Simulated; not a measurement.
# Zr, r2SCAN: a self-consistent calculation at fixed positions

Program: an electronic-structure code (development build), plane waves with its own PAW datasets. The system is an isolated atom, molecule or cluster in a periodic box.

## Input

Lengths are in Å, energies in eV and positions fractional. Keys for the starting density, mixing and convergence are left out.

```yaml
crystal:
  lattice:
    - [10.839955, 0.0, 0.0]
    - [0.0, 10.839955, 0.0]
    - [0.0, 0.0, 10.839955]
  atoms:
    - { symbol: Zr, position: [0.5, 0.5, 0.5], spin: 2.0 }
kpoints:
  mp_grid: { grid: [1, 1, 1], shift: [0.0, 0.0, 0.0] }
magnetization:
  spin_polarized: true
scf:
  occupations: { method: gaussian, width: 0.1006 }
hamiltonian:
  pseudopotentials: { kind: paw }
  xc: r2scan
basis:
  ecutwfc: 500
```

## Result

- Free energy: -4189.3506 eV per cell, -4189.3506 eV per atom (its zero depends on the PAW datasets)
- Energy extrapolated to zero smearing: -4189.3506 eV per cell
- Valence electrons: 12
- k-points at the start of the run: 1 (the crystal's symmetry wasn't imposed)
- Spin: collinear
- Total spin moment of the cell: about 4.0 μB

Electrons near each atom are the smooth valence density's integral over a sphere (radii in Å: Zr 1.40). The spheres may overlap, only waves up to 11 Å⁻¹ are summed, and the values aren't ionic charges. The spin moments are the program's own, from other spheres that don't overlap.

| Atom | Electrons | Spin moment, μB |
|---|---|---|
| Zr 1 | 10.00 | 3.99 |

Long-wave Fourier components of the smooth valence density, as its integral over the cell times exp(-iG·r), in electrons:

| h k l | d, Å | Re | Im |
|---|---|---|---|
| 0 0 1 | 10.840 | -11.2 | 0.00 |
| 0 1 0 | 10.840 | -11.2 | 0.00 |
| 1 0 0 | 10.840 | -11.2 | 0.00 |
| 0 1 1 | 7.665 | 10.5 | 0.00 |
| 0 1 -1 | 7.665 | 10.5 | 0.00 |
| 1 0 1 | 7.665 | 10.5 | 0.00 |
| 1 0 -1 | 7.665 | 10.5 | 0.00 |
| 1 1 0 | 7.665 | 10.5 | 0.00 |
| 1 -1 0 | 7.665 | 10.5 | 0.00 |
| 1 1 1 | 6.258 | -9.88 | 0.00 |
| 1 1 -1 | 6.258 | -9.85 | 0.00 |
| 1 -1 1 | 6.258 | -9.86 | 0.00 |
| 1 -1 -1 | 6.258 | -9.86 | 0.00 |
| 0 0 2 | 5.420 | 9.35 | 0.00 |

This state isn't known to be the ground state.
